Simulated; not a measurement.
# ScNi5, HSE06: a self-consistent calculation at fixed positions

Program: an electronic-structure code (development build), plane waves with its own PAW datasets. The cell matches entry 1538129 of the Crystallography Open Database, at 0.975 times its volume per atom.

## Input

Lengths are in Å, energies in eV and positions fractional. Keys for the starting density, mixing and convergence are left out.

```yaml
crystal:
  lattice:
    - [4.69980045, 0.0, 0.0]
    - [-2.34990023, 4.07014617, 0.0]
    - [0.0, 0.0, 3.72811175]
  atoms:
    - { symbol: Sc, position: [0.0, 0.0, 0.0], spin: 0.0 }
    - { symbol: Ni, position: [0.5, 0.0, 0.5], spin: 2.0 }
    - { symbol: Ni, position: [0.5, 0.5, 0.5], spin: -2.0 }
    - { symbol: Ni, position: [0.0, 0.5, 0.5], spin: 2.0 }
    - { symbol: Ni, position: [0.3333, 0.6667, 0.0], spin: -2.0 }
    - { symbol: Ni, position: [0.6666, 0.3333, 0.0], spin: 2.0 }
kpoints:
  mp_grid: { grid: [5, 5, 5], shift: [0, 0, 0] }
magnetization:
  spin_polarized: true
scf:
  occupations: { method: fermi_dirac }
hamiltonian:
  pseudopotentials: { kind: paw }
  xc: hse06
basis:
  ecutwfc: 420
```

## Result

- Free energy: -31325.4296 eV per cell, -5220.9049 eV per atom (its zero depends on the PAW datasets)
- Energy extrapolated to zero smearing: -31325.4076 eV per cell
- Valence electrons: 101
- k-points at the start of the run: 39
- Spin: collinear
- Total spin moment of the cell: about 2.4 μB

Electrons near each atom are the smooth valence density's integral over a sphere (radii in Å: Sc 1.40, Ni 1.38). The spheres may overlap, only waves up to 11 Å⁻¹ are summed, and the values aren't ionic charges. The spin moments are the program's own, from other spheres that don't overlap.

| Atom | Electrons | Spin moment, μB |
|---|---|---|
| Sc 1 | 9.42 | -0.20 |
| Ni 2 | 18.21 | 0.62 |
| Ni 3 | 18.19 | 0.77 |
| Ni 4 | 18.14 | 0.89 |
| Ni 5 | 18.23 | 0.47 |
| Ni 6 | 18.23 | 0.47 |

Long-wave Fourier components of the smooth valence density, as its integral over the cell times exp(-iG·r), in electrons:

| h k l | d, Å | Re | Im |
|---|---|---|---|
| 1 -1 0 | 4.070 | -22.9 | 0.00 |
| 1 0 0 | 4.070 | -23.0 | 0.00 |
| 0 1 0 | 4.070 | -22.9 | 0.00 |
| 0 0 1 | 3.728 | -7.42 | 0.00 |
| 1 -1 1 | 2.749 | 5.72 | 0.00 |
| 1 -1 -1 | 2.749 | 5.72 | 0.00 |
| 1 0 1 | 2.749 | 5.77 | 0.00 |
| 1 0 -1 | 2.749 | 5.77 | 0.00 |
| 0 1 1 | 2.749 | 5.71 | 0.00 |
| 0 1 -1 | 2.749 | 5.71 | 0.00 |
| 2 -1 0 | 2.350 | 16.7 | 0.01 |
| 1 -2 0 | 2.350 | 16.6 | 0.01 |
| 1 1 0 | 2.350 | 16.6 | 0.01 |
| 2 -2 0 | 2.035 | 25.3 | -0.01 |

This state isn't known to be the ground state.
